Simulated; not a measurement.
# Cs2Cu4Cl6, PBE: a self-consistent calculation at fixed positions

Program: an electronic-structure code (development build), plane waves with its own PAW datasets. The cell is strained, with displaced atoms. It was generated, and needn't be a real material.

## Input

Lengths are in Å, energies in eV and positions fractional. Keys for the starting density, mixing and convergence are left out.

```yaml
crystal:
  lattice:
    - [4.861471, 6.179959, -0.165526]
    - [4.87825, -6.193366, 0.048811]
    - [0.068746, 0.100876, -5.718589]
  atoms:
    - { symbol: Cs, position: [0.693681, 0.320619, 0.777936] }
    - { symbol: Cs, position: [0.318618, 0.705151, 0.237774] }
    - { symbol: Cu, position: [0.837321, 0.847337, 0.022319] }
    - { symbol: Cu, position: [0.173837, 0.174999, 0.550985] }
    - { symbol: Cu, position: [0.153219, 0.166903, 0.046115] }
    - { symbol: Cu, position: [0.820602, 0.823583, 0.463161] }
    - { symbol: Cl, position: [0.154985, 0.896281, 0.731994] }
    - { symbol: Cl, position: [0.90861, 0.0463, 0.284007] }
    - { symbol: Cl, position: [0.614246, 0.84497, 0.707975] }
    - { symbol: Cl, position: [0.380626, 0.165119, 0.267926] }
    - { symbol: Cl, position: [0.834299, 0.58734, 0.319095] }
    - { symbol: Cl, position: [0.179684, 0.382223, 0.794943] }
kpoints:
  mp_grid: { grid: [3, 3, 3], shift: [0.5, 0.0, 0.0] }
magnetization:
  spin_polarized: false
scf:
  occupations: { method: fermi_dirac }
  lower_state_search: "off"
hamiltonian:
  pseudopotentials: { kind: paw }
  xc: pbe
basis:
  ecutwfc: 420
```

## Result

- Free energy: -44329.1811 eV per cell, -3694.0984 eV per atom (its zero depends on the PAW datasets)
- Energy extrapolated to zero smearing: -44329.1811 eV per cell
- Valence electrons: 136
- k-points at the start of the run: 14
- Spin: not polarised

Electrons near each atom are the smooth valence density's integral over a sphere (radii in Å: Cs 1.40, Cu 1.40, Cl 1.28). The spheres may overlap, only waves up to 11 Å⁻¹ are summed, and the values aren't ionic charges.

| Atom | Electrons |
|---|---|
| Cs 1 | 6.69 |
| Cs 2 | 6.69 |
| Cu 3 | 18.40 |
| Cu 4 | 18.67 |
| Cu 5 | 18.63 |
| Cu 6 | 19.38 |
| Cl 7 | 6.20 |
| Cl 8 | 6.55 |
| Cl 9 | 6.29 |
| Cl 10 | 6.30 |
| Cl 11 | 6.36 |
| Cl 12 | 6.35 |

Long-wave Fourier components of the smooth valence density, as its integral over the cell times exp(-iG·r), in electrons:

| h k l | d, Å | Re | Im |
|---|---|---|---|
| 0 1 0 | 7.663 | 38.3 | 0.51 |
| 1 0 0 | 7.638 | 35.6 | -1.23 |
| 1 -1 0 | 6.184 | 68.2 | 0.97 |
| 0 0 1 | 5.715 | -2.92 | -5.73 |
| 1 1 0 | 4.869 | -33.2 | -2.18 |
| 1 0 1 | 4.667 | 8.07 | -7.42 |
| 0 1 -1 | 4.587 | -7.53 | -0.13 |
| 0 1 1 | 4.575 | 9.04 | -8.01 |
| 1 0 -1 | 4.489 | -2.72 | 1.33 |
| 1 -1 1 | 4.272 | -4.01 | -3.75 |
| 1 -1 -1 | 4.126 | 1.79 | 11.8 |
| 0 2 0 | 3.832 | -35.3 | 4.82 |
| 2 0 0 | 3.819 | -42.3 | -0.60 |
| 1 -2 0 | 3.801 | 39.8 | 6.06 |

This state isn't known to be the ground state.
